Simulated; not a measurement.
# Ni2O6C2H4, LDA +U: a self-consistent calculation at fixed positions

Program: an electronic-structure code (development build), plane waves with its own PAW datasets. The cell is a known structure type with other elements put in, at an estimated volume. It was generated, and needn't be a real material.

## Input

Lengths are in Å, energies in eV and positions fractional. Keys for the starting density, mixing and convergence are left out.

```yaml
crystal:
  lattice:
    - [3.17221236, 0.0, 0.0]
    - [0.0, 5.78339063, 0.0]
    - [-1.44363189, 0.0, 6.90724958]
  atoms:
    - { symbol: Ni, position: [0.5, 0.5, 0.5], spin: 2.0 }
    - { symbol: Ni, position: [0.5, 0.0, 0.5], spin: 2.0 }
    - { symbol: O, position: [0.106, 0.75, 0.4409] }
    - { symbol: O, position: [0.894, 0.25, 0.5591] }
    - { symbol: O, position: [0.4246, 0.4397, 0.2293] }
    - { symbol: O, position: [0.5754, 0.9397, 0.7707] }
    - { symbol: O, position: [0.5754, 0.5603, 0.7707] }
    - { symbol: O, position: [0.4246, 0.0603, 0.2293] }
    - { symbol: C, position: [0.4161, 0.25, 0.1517] }
    - { symbol: C, position: [0.5839, 0.75, 0.8483] }
    - { symbol: H, position: [0.399762, 0.25, 0.002705] }
    - { symbol: H, position: [0.600238, 0.75, 0.997295] }
    - { symbol: H, position: [0.048, 0.75, 0.317] }
    - { symbol: H, position: [0.952, 0.25, 0.683] }
kpoints:
  mp_grid: { grid: [6, 3, 3], shift: [0.0, 0.5, 0.0] }
magnetization:
  spin_polarized: true
scf:
  occupations: { method: fermi_dirac, width: 0.0869 }
  lower_state_search: "off"
hamiltonian:
  pseudopotentials: { kind: paw }
  xc: lda
  hubbard:
    projectors: all-electron-ortho-atomic
    sites:
      - { l: d, u: 2.04, j: 0.62, site: 0 }
      - { l: d, u: 2.04, j: 0.62, site: 1 }
basis:
  ecutwfc: 420
```

## Result

- Free energy: -15420.6295 eV per cell, -1101.4735 eV per atom (its zero depends on the PAW datasets)
- Energy extrapolated to zero smearing: -15420.6282 eV per cell
- Valence electrons: 84
- k-points at the start of the run: 28 (the crystal's symmetry wasn't imposed)
- Spin: collinear
- Total spin moment of the cell: about 0.0 μB

Electrons near each atom are the smooth valence density's integral over a sphere (radii in Å: Ni 1.38, O 0.95, C 1.06, H 0.66). The spheres may overlap, only waves up to 11 Å⁻¹ are summed, and the values aren't ionic charges. The spin moments are the program's own, from other spheres that don't overlap.

| Atom | Electrons | Spin moment, μB |
|---|---|---|
| Ni 1 | 18.25 | 0.00 |
| Ni 2 | 18.25 | 0.00 |
| O 3 | 5.95 | 0.01 |
| O 4 | 5.95 | 0.01 |
| O 5 | 6.01 | -0.01 |
| O 6 | 6.01 | -0.01 |
| O 7 | 6.01 | -0.01 |
| O 8 | 6.01 | -0.01 |
| C 9 | 5.94 | 0.00 |
| C 10 | 5.94 | 0.00 |
| H 11 | 0.92 | 0.00 |
| H 12 | 0.92 | 0.00 |
| H 13 | 1.40 | 0.00 |
| H 14 | 1.40 | 0.00 |

Long-wave Fourier components of the smooth valence density, as its integral over the cell times exp(-iG·r), in electrons:

| h k l | d, Å | Re | Im |
|---|---|---|---|
| 0 0 1 | 6.907 | -36.3 | 0.00 |
| 0 1 1 | 4.434 | -7.29 | 0.00 |
| 0 1 -1 | 4.434 | 7.29 | 0.00 |
| 0 0 2 | 3.454 | 16.6 | 0.00 |
| 1 0 0 | 3.105 | -40.3 | 0.00 |
| 1 0 -1 | 3.077 | 27.1 | 0.00 |
| 0 1 2 | 2.965 | -12.5 | 0.00 |
| 0 1 -2 | 2.965 | 12.5 | 0.00 |
| 0 2 0 | 2.892 | 24.2 | 0.00 |
| 1 1 0 | 2.736 | -0.07 | 0.00 |
| 1 -1 0 | 2.736 | 0.07 | 0.00 |
| 1 1 -1 | 2.717 | -18.2 | 0.00 |
| 1 -1 -1 | 2.717 | 18.2 | 0.00 |
| 0 2 1 | 2.667 | -19.1 | 0.00 |

This state isn't known to be the ground state.
